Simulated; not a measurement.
# Nb2Ir2, PBE: a self-consistent calculation at fixed positions

Program: an electronic-structure code (development build), plane waves with its own PAW datasets. The cell matches entry 1537841 of the Crystallography Open Database, at 1.040 times its volume per atom.

## Input

Lengths are in Å, energies in eV and positions fractional. Keys for the starting density, mixing and convergence are left out.

```yaml
crystal:
  lattice:
    - [4.079501, 0.0, 0.0]
    - [0.0, 4.079501, 0.0]
    - [0.0, 0.0, 3.909311]
  atoms:
    - { symbol: Nb, position: [0.0, 0.5, 0.5] }
    - { symbol: Nb, position: [0.5, 0.0, 0.5] }
    - { symbol: Ir, position: [0.5, 0.5, 0.0] }
    - { symbol: Ir, position: [0.0, 0.0, 0.0] }
kpoints:
  mp_grid: { grid: [5, 5, 5], shift: [0.0, 0.0, 0.5] }
magnetization:
  spin_polarized: false
scf:
  occupations: { method: fermi_dirac }
  lower_state_search: "off"
hamiltonian:
  pseudopotentials: { kind: paw }
  xc: pbe
basis:
  ecutwfc: 420
```

## Result

- Free energy: -32977.3663 eV per cell, -8244.3416 eV per atom (its zero depends on the PAW datasets)
- Energy extrapolated to zero smearing: -32977.3116 eV per cell
- Valence electrons: 60
- k-points at the start of the run: 18
- Spin: not polarised

Electrons near each atom are the smooth valence density's integral over a sphere (radii in Å: Nb 1.40, Ir 1.40). The spheres may overlap, only waves up to 11 Å⁻¹ are summed, and the values aren't ionic charges.

| Atom | Electrons |
|---|---|
| Nb 1 | 11.48 |
| Nb 2 | 11.48 |
| Ir 3 | 16.10 |
| Ir 4 | 16.10 |

Long-wave Fourier components of the smooth valence density, as its integral over the cell times exp(-iG·r), in electrons:

| h k l | d, Å | Re | Im |
|---|---|---|---|
| 0 0 1 | 3.909 | 7.21 | 0.00 |
| 1 1 0 | 2.885 | 6.21 | 0.00 |
| 1 -1 0 | 2.885 | 6.21 | 0.00 |
| 1 1 1 | 2.321 | 24.0 | 0.00 |
| 1 1 -1 | 2.321 | 24.0 | 0.00 |
| 1 -1 1 | 2.321 | 24.0 | 0.00 |
| 1 -1 -1 | 2.321 | 24.0 | 0.00 |
| 0 2 0 | 2.040 | 19.3 | 0.00 |
| 2 0 0 | 2.040 | 19.3 | 0.00 |
| 0 0 2 | 1.955 | 17.8 | 0.00 |
| 0 2 1 | 1.808 | 3.26 | 0.00 |
| 0 2 -1 | 1.808 | 3.26 | 0.00 |
| 2 0 1 | 1.808 | 3.26 | 0.00 |
| 2 0 -1 | 1.808 | 3.26 | 0.00 |

This state isn't known to be the ground state.
